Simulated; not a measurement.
# LuMn6Ge6, r2SCAN: a self-consistent calculation at fixed positions

Program: an electronic-structure code (development build), plane waves with its own PAW datasets. The cell matches entry 1006094 of the Crystallography Open Database, at 0.992 times its volume per atom.

## Input

Lengths are in Å, energies in eV and positions fractional. Keys for the starting density, mixing and convergence are left out.

```yaml
crystal:
  lattice:
    - [5.184443, 0.0, 0.0]
    - [-2.592222, 4.489864, 0.0]
    - [0.0, 0.0, 8.093308]
  atoms:
    - { symbol: Lu, position: [0.0, 0.0, 0.0] }
    - { symbol: Mn, position: [0.5, 0.0, 0.2486] }
    - { symbol: Mn, position: [0.5, 0.5, 0.2486] }
    - { symbol: Mn, position: [0.0, 0.5, 0.2486] }
    - { symbol: Mn, position: [0.0, 0.5, 0.7514] }
    - { symbol: Mn, position: [0.5, 0.5, 0.7514] }
    - { symbol: Mn, position: [0.5, 0.0, 0.7514] }
    - { symbol: Ge, position: [0.3333, 0.6667, 0.5] }
    - { symbol: Ge, position: [0.6666, 0.3333, 0.5] }
    - { symbol: Ge, position: [0.3333, 0.6667, 0.0] }
    - { symbol: Ge, position: [0.6666, 0.3333, 0.0] }
    - { symbol: Ge, position: [0.0, 0.0, 0.3404] }
    - { symbol: Ge, position: [0.0, 0.0, 0.6596] }
kpoints:
  mp_grid: { grid: [4, 4, 3], shift: [0.0, 0.0, 0.5] }
magnetization:
  spin_polarized: false
scf:
  occupations: { method: fermi_dirac, width: 0.0599 }
  lower_state_search: "off"
hamiltonian:
  pseudopotentials: { kind: paw }
  xc: r2scan
basis:
  ecutwfc: 500
```

## Result

- Free energy: -63983.9593 eV per cell, -4921.8430 eV per atom (its zero depends on the PAW datasets)
- Energy extrapolated to zero smearing: -63983.8325 eV per cell
- Valence electrons: 199
- k-points at the start of the run: 14
- Spin: not polarised

Electrons near each atom are the smooth valence density's integral over a sphere (radii in Å: Lu 1.40, Mn 1.40, Ge 1.40). The spheres may overlap, only waves up to 11 Å⁻¹ are summed, and the values aren't ionic charges.

| Atom | Electrons |
|---|---|
| Lu 1 | 22.92 |
| Mn 2 | 14.85 |
| Mn 3 | 14.85 |
| Mn 4 | 14.85 |
| Mn 5 | 14.85 |
| Mn 6 | 14.85 |
| Mn 7 | 14.85 |
| Ge 8 | 13.11 |
| Ge 9 | 13.11 |
| Ge 10 | 13.32 |
| Ge 11 | 13.32 |
| Ge 12 | 13.07 |
| Ge 13 | 13.07 |

Long-wave Fourier components of the smooth valence density, as its integral over the cell times exp(-iG·r), in electrons:

| h k l | d, Å | Re | Im |
|---|---|---|---|
| 0 0 1 | 8.093 | 10.1 | 0.00 |
| 0 1 0 | 4.490 | -4.52 | 0.00 |
| 1 0 0 | 4.490 | -4.53 | -0.01 |
| 1 -1 0 | 4.490 | -4.53 | -0.01 |
| 0 0 2 | 4.047 | -17.7 | 0.00 |
| 0 1 1 | 3.926 | 7.51 | 0.00 |
| 0 1 -1 | 3.926 | 7.51 | 0.00 |
| 1 0 1 | 3.926 | 7.51 | 0.00 |
| 1 0 -1 | 3.926 | 7.51 | 0.00 |
| 1 -1 1 | 3.926 | 7.51 | 0.00 |
| 1 -1 -1 | 3.926 | 7.51 | 0.00 |
| 0 1 2 | 3.006 | 10.6 | 0.00 |
| 0 1 -2 | 3.006 | 10.6 | 0.00 |
| 1 0 2 | 3.006 | 10.6 | -0.01 |

This state isn't known to be the ground state.
